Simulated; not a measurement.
# SeRb2Cl6, PBEsol: a self-consistent calculation at fixed positions

Program: an electronic-structure code (development build), plane waves with its own PAW datasets. The cell is strained, with displaced atoms. It was generated, and needn't be a real material.

## Input

Lengths are in Å, energies in eV and positions fractional. Keys for the starting density, mixing and convergence are left out.

```yaml
crystal:
  lattice:
    - [-0.032325, 5.25868, 5.108797]
    - [5.058128, 0.016611, 5.059861]
    - [5.002439, 5.154054, 0.0723]
  atoms:
    - { symbol: Se, position: [0.992948, 0.026353, 0.966932] }
    - { symbol: Rb, position: [0.244749, 0.25549, 0.254512] }
    - { symbol: Rb, position: [0.745909, 0.758026, 0.743098] }
    - { symbol: Cl, position: [0.75336, 0.207635, 0.266309] }
    - { symbol: Cl, position: [0.256684, 0.771086, 0.231533] }
    - { symbol: Cl, position: [0.289255, 0.766673, 0.707644] }
    - { symbol: Cl, position: [0.744723, 0.280198, 0.757316] }
    - { symbol: Cl, position: [0.191352, 0.254299, 0.799851] }
    - { symbol: Cl, position: [0.812347, 0.734451, 0.209694] }
kpoints:
  mp_grid: { grid: [3, 3, 3], shift: [0.5, 0.5, 0.0] }
magnetization:
  spin_polarized: false
scf:
  occupations: { method: cold, width: 0.2569 }
  lower_state_search: "off"
hamiltonian:
  pseudopotentials: { kind: paw }
  xc: pbesol
basis:
  ecutwfc: 420
```

## Result

- Free energy: -18232.6990 eV per cell, -2025.8554 eV per atom (its zero depends on the PAW datasets)
- Energy extrapolated to zero smearing: -18232.6990 eV per cell
- Valence electrons: 76
- k-points at the start of the run: 14
- Spin: not polarised

Electrons near each atom are the smooth valence density's integral over a sphere (radii in Å: Se 1.40, Rb 1.40, Cl 1.28). The spheres may overlap, only waves up to 11 Å⁻¹ are summed, and the values aren't ionic charges.

| Atom | Electrons |
|---|---|
| Se 1 | 14.83 |
| Rb 2 | 7.43 |
| Rb 3 | 7.44 |
| Cl 4 | 6.13 |
| Cl 5 | 6.10 |
| Cl 6 | 6.10 |
| Cl 7 | 6.14 |
| Cl 8 | 6.25 |
| Cl 9 | 6.17 |

Long-wave Fourier components of the smooth valence density, as the integral over the cell of the density times exp(-iG·r), in electrons:

| h k l | d, Å | Re | Im |
|---|---|---|---|
| 1 0 0 | 5.954 | 16.7 | 0.67 |
| 1 1 1 | 5.906 | 16.9 | 1.12 |
| 0 1 0 | 5.880 | 15.0 | -1.83 |
| 0 0 1 | 5.796 | 15.2 | 2.43 |
| 1 0 1 | 5.196 | 10.9 | 1.50 |
| 1 1 0 | 5.047 | 11.3 | -4.10 |
| 0 1 1 | 5.046 | 10.7 | -2.07 |
| 2 1 1 | 3.664 | 13.7 | 2.24 |
| 1 -1 0 | 3.652 | 12.4 | 3.32 |
| 1 1 2 | 3.589 | 12.5 | 3.02 |
| 0 1 -1 | 3.578 | 12.1 | -3.65 |
| 1 2 1 | 3.577 | 13.1 | -5.01 |
| 1 0 -1 | 3.560 | 15.2 | -0.36 |
| 2 0 1 | 3.151 | 13.8 | 3.07 |

This state isn't known to be the ground state.
